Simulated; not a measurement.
# Eu2Os3B5, PBE: a self-consistent calculation at fixed positions

Program: an electronic-structure code (development build), plane waves with its own PAW datasets. The cell is strained, with displaced atoms. It was generated, and needn't be a real material.

## Input

Lengths are in Å, energies in eV and positions fractional. Keys for the starting density, mixing and convergence are left out.

```yaml
crystal:
  lattice:
    - [0.126662, 4.157094, 0.087868]
    - [0.64191, -1.943766, 5.255223]
    - [6.479689, -1.872266, 0.03951]
  atoms:
    - { symbol: Eu, position: [0.044607, 0.447633, 0.230566] }
    - { symbol: Eu, position: [0.373075, 0.587318, 0.765473] }
    - { symbol: Os, position: [0.855032, 0.874893, 0.404457] }
    - { symbol: Os, position: [0.596957, 0.139489, 0.590863] }
    - { symbol: B, position: [0.45728, 0.060273, 0.880853] }
    - { symbol: B, position: [0.513842, 0.913559, 0.119733] }
    - { symbol: Os, position: [0.012217, 0.998775, 0.008883] }
    - { symbol: B, position: [0.735873, 0.522163, 0.502645] }
    - { symbol: B, position: [0.38171, 0.973889, 0.303973] }
    - { symbol: B, position: [0.048613, 0.012945, 0.695172] }
kpoints:
  mp_grid: { grid: [5, 4, 3], shift: [0.5, 0.5, 0.0] }
magnetization:
  spin_polarized: false
scf:
  occupations: { method: methfessel_paxton, width: 0.013 }
  lower_state_search: "off"
hamiltonian:
  pseudopotentials: { kind: paw }
  xc: pbe
basis:
  ecutwfc: 420
```

## Result

- Free energy: -52455.7392 eV per cell, -5245.5739 eV per atom (its zero depends on the PAW datasets)
- Energy extrapolated to zero smearing: -52455.7391 eV per cell
- Valence electrons: 97
- k-points at the start of the run: 30
- Spin: not polarised

Electrons near each atom are the smooth valence density's integral over a sphere (radii in Å: Eu 1.40, Os 1.40, B 1.15). The spheres may overlap, only waves up to 11 Å⁻¹ are summed, and the values aren't ionic charges.

| Atom | Electrons |
|---|---|
| Eu 1 | 14.79 |
| Eu 2 | 14.78 |
| Os 3 | 15.44 |
| Os 4 | 15.24 |
| B 5 | 3.37 |
| B 6 | 3.56 |
| Os 7 | 15.18 |
| B 8 | 3.27 |
| B 9 | 3.34 |
| B 10 | 3.20 |

Long-wave Fourier components of the smooth valence density, as its integral over the cell times exp(-iG·r), in electrons:

| h k l | d, Å | Re | Im |
|---|---|---|---|
| 0 0 1 | 6.467 | -6.79 | -1.05 |
| 0 1 0 | 5.286 | 12.8 | 2.88 |
| 0 1 1 | 4.413 | 0.69 | 0.76 |
| 1 0 0 | 3.864 | 8.50 | 2.61 |
| 0 1 -1 | 3.834 | -1.35 | 0.93 |
| 1 -1 -1 | 3.654 | 8.58 | 2.00 |
| 1 -1 0 | 3.653 | 2.13 | 11.8 |
| 1 0 -1 | 3.644 | 4.68 | 9.03 |
| 0 0 2 | 3.234 | -3.36 | -1.46 |
| 1 0 1 | 3.064 | 14.7 | -35.2 |
| 0 1 2 | 2.952 | 14.2 | -1.86 |
| 1 -1 -2 | 2.855 | 15.4 | -31.1 |
| 1 -1 1 | 2.854 | 4.68 | 5.39 |
| 1 1 0 | 2.767 | 4.06 | 14.6 |

This state isn't known to be the ground state.
